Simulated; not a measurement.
# Sr2Cl4O8, LDA: a self-consistent calculation at fixed positions

Program: an electronic-structure code (development build), plane waves with its own PAW datasets. The cell is strained, with displaced atoms. It was generated, and needn't be a real material.

## Input

Lengths are in Å, energies in eV and positions fractional. Keys for the starting density, mixing and convergence are left out.

```yaml
crystal:
  lattice:
    - [5.845942, 0.073187, 0.08837]
    - [2.844936, -6.395468, 0.116793]
    - [-0.088352, 0.068084, -5.968205]
  atoms:
    - { symbol: Sr, position: [0.252587, 0.495695, 0.754146] }
    - { symbol: Sr, position: [0.757305, 0.490003, 0.247354] }
    - { symbol: Cl, position: [0.578986, 0.852199, 0.748637] }
    - { symbol: Cl, position: [0.932425, 0.155955, 0.738473] }
    - { symbol: Cl, position: [0.426324, 0.159413, 0.261641] }
    - { symbol: Cl, position: [0.078222, 0.858052, 0.245569] }
    - { symbol: O, position: [0.48868, 0.709255, 0.892257] }
    - { symbol: O, position: [0.016832, 0.275583, 0.889932] }
    - { symbol: O, position: [0.709313, 0.287223, 0.605684] }
    - { symbol: O, position: [0.790733, 0.706888, 0.596931] }
    - { symbol: O, position: [0.519573, 0.289624, 0.099198] }
    - { symbol: O, position: [0.991089, 0.716649, 0.106965] }
    - { symbol: O, position: [0.301148, 0.714818, 0.40857] }
    - { symbol: O, position: [0.213674, 0.270091, 0.378406] }
kpoints:
  mp_grid: { grid: [4, 3, 3], shift: [0.0, 0.5, 0.5] }
magnetization:
  spin_polarized: false
scf:
  occupations: { method: fermi_dirac, width: 0.0119 }
  lower_state_search: "off"
hamiltonian:
  pseudopotentials: { kind: paw }
  xc: lda
basis:
  ecutwfc: 420
```

## Result

- Free energy: -15497.2691 eV per cell, -1106.9478 eV per atom (its zero depends on the PAW datasets)
- Energy extrapolated to zero smearing: -15497.2691 eV per cell
- Valence electrons: 96
- k-points at the start of the run: 19
- Spin: not polarised

Electrons near each atom are the smooth valence density's integral over a sphere (radii in Å: Sr 1.40, Cl 1.28, O 0.95). The spheres may overlap, only waves up to 11 Å⁻¹ are summed, and the values aren't ionic charges.

| Atom | Electrons |
|---|---|
| Sr 1 | 8.02 |
| Sr 2 | 8.03 |
| Cl 3 | 7.37 |
| Cl 4 | 8.36 |
| Cl 5 | 8.18 |
| Cl 6 | 7.49 |
| O 7 | 5.73 |
| O 8 | 6.02 |
| O 9 | 5.89 |
| O 10 | 5.78 |
| O 11 | 5.75 |
| O 12 | 5.86 |
| O 13 | 5.69 |
| O 14 | 6.10 |

Long-wave Fourier components of the smooth valence density, as its integral over the cell times exp(-iG·r), in electrons:

| h k l | d, Å | Re | Im |
|---|---|---|---|
| 0 1 0 | 6.429 | -12.1 | -1.41 |
| 0 0 1 | 5.965 | -0.51 | 0.06 |
| 1 0 0 | 5.370 | -0.23 | -0.04 |
| 1 1 0 | 5.270 | 1.05 | -1.38 |
| 0 1 -1 | 4.424 | -0.03 | 0.25 |
| 0 1 1 | 4.323 | -1.24 | -0.67 |
| 1 0 -1 | 4.028 | 6.85 | -0.14 |
| 1 1 -1 | 4.024 | -6.82 | 0.87 |
| 1 0 1 | 3.956 | -6.05 | -0.64 |
| 1 1 1 | 3.879 | 7.44 | 1.29 |
| 1 -1 0 | 3.498 | 0.78 | -0.53 |
| 1 2 0 | 3.415 | -0.74 | -0.18 |
| 0 2 0 | 3.215 | -27.6 | -0.38 |
| 1 -1 1 | 3.019 | -27.7 | 0.19 |

This state isn't known to be the ground state.
